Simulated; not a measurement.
# Mg2Mn4O8, LDA: a self-consistent calculation at fixed positions

Program: an electronic-structure code (development build), plane waves with its own PAW datasets. The cell matches entry 1528844 of the Crystallography Open Database, at 0.968 times its volume per atom.

## Input

Lengths are in Å, energies in eV and positions fractional. Keys for the starting density, mixing and convergence are left out.

```yaml
crystal:
  lattice:
    - [-2.83238455, 2.83238455, 4.59155896]
    - [2.83238455, -2.83238455, 4.59155896]
    - [2.83238455, 2.83238455, -4.59155896]
  atoms:
    - { symbol: Mg, position: [0.0, 0.0, 0.0] }
    - { symbol: Mg, position: [0.75, 0.25, 0.5] }
    - { symbol: Mn, position: [0.875, 0.625, 0.25], spin: 4.5 }
    - { symbol: Mn, position: [0.375, 0.625, 0.25], spin: 4.5 }
    - { symbol: Mn, position: [0.375, 0.625, 0.75], spin: 4.5 }
    - { symbol: Mn, position: [0.375, 0.125, 0.75], spin: 4.5 }
    - { symbol: O, position: [0.624, 0.377, 0.247] }
    - { symbol: O, position: [0.127, 0.38, 0.253] }
    - { symbol: O, position: [0.13, 0.377, 0.753] }
    - { symbol: O, position: [0.127, 0.874, 0.747] }
    - { symbol: O, position: [0.126, 0.873, 0.253] }
    - { symbol: O, position: [0.623, 0.376, 0.753] }
    - { symbol: O, position: [0.62, 0.873, 0.747] }
    - { symbol: O, position: [0.623, 0.87, 0.247] }
kpoints:
  mp_grid: { grid: [4, 4, 5], shift: [0.5, 0.5, 0.0] }
magnetization:
  spin_polarized: true
scf:
  occupations: { method: fermi_dirac }
hamiltonian:
  pseudopotentials: { kind: paw }
  xc: lda
basis:
  ecutwfc: 420
```

## Result

- Free energy: -23615.3947 eV per cell, -1686.8139 eV per atom (its zero depends on the PAW datasets)
- Energy extrapolated to zero smearing: -23615.3738 eV per cell
- Valence electrons: 128
- k-points at the start of the run: 26
- Spin: collinear
- Total spin moment of the cell: about 0.0 μB

Electrons near each atom are the smooth valence density's integral over a sphere (radii in Å: Mg 1.40, Mn 1.40, O 0.95). The spheres may overlap, only waves up to 11 Å⁻¹ are summed, and the values aren't ionic charges. The spin moments are the program's own, from other spheres that don't overlap.

| Atom | Electrons | Spin moment, μB |
|---|---|---|
| Mg 1 | 10.68 | 0.00 |
| Mg 2 | 10.68 | 0.00 |
| Mn 3 | 14.80 | -3.14 |
| Mn 4 | 14.80 | 3.14 |
| Mn 5 | 14.80 | 3.14 |
| Mn 6 | 14.80 | -3.14 |
| O 7 | 5.69 | -0.05 |
| O 8 | 5.69 | 0.05 |
| O 9 | 5.69 | 0.05 |
| O 10 | 5.69 | -0.05 |
| O 11 | 5.69 | -0.05 |
| O 12 | 5.69 | -0.05 |
| O 13 | 5.69 | 0.05 |
| O 14 | 5.69 | 0.05 |

Long-wave Fourier components of the smooth valence density, as its integral over the cell times exp(-iG·r), in electrons:

| h k l | d, Å | Re | Im |
|---|---|---|---|
| 0 1 0 | 4.821 | -9.86 | 9.86 |
| 0 1 -1 | 4.821 | -9.86 | -9.86 |
| 1 0 0 | 4.821 | -9.86 | -9.86 |
| 1 0 -1 | 4.821 | -9.86 | 9.86 |
| 0 2 -1 | 3.018 | 14.2 | 0.00 |
| 1 1 0 | 3.018 | 14.3 | 0.00 |
| 1 1 -2 | 3.018 | 14.3 | 0.00 |
| 2 0 -1 | 3.018 | 14.2 | 0.00 |
| 1 -1 1 | 2.832 | 13.9 | 0.00 |
| 1 -1 -1 | 2.832 | 13.9 | 0.00 |
| 1 2 -2 | 2.693 | 20.1 | -20.1 |
| 1 2 -1 | 2.693 | 20.1 | 20.1 |
| 2 1 -2 | 2.693 | 20.1 | 20.1 |
| 2 1 -1 | 2.693 | 20.1 | -20.1 |

This state isn't known to be the ground state.
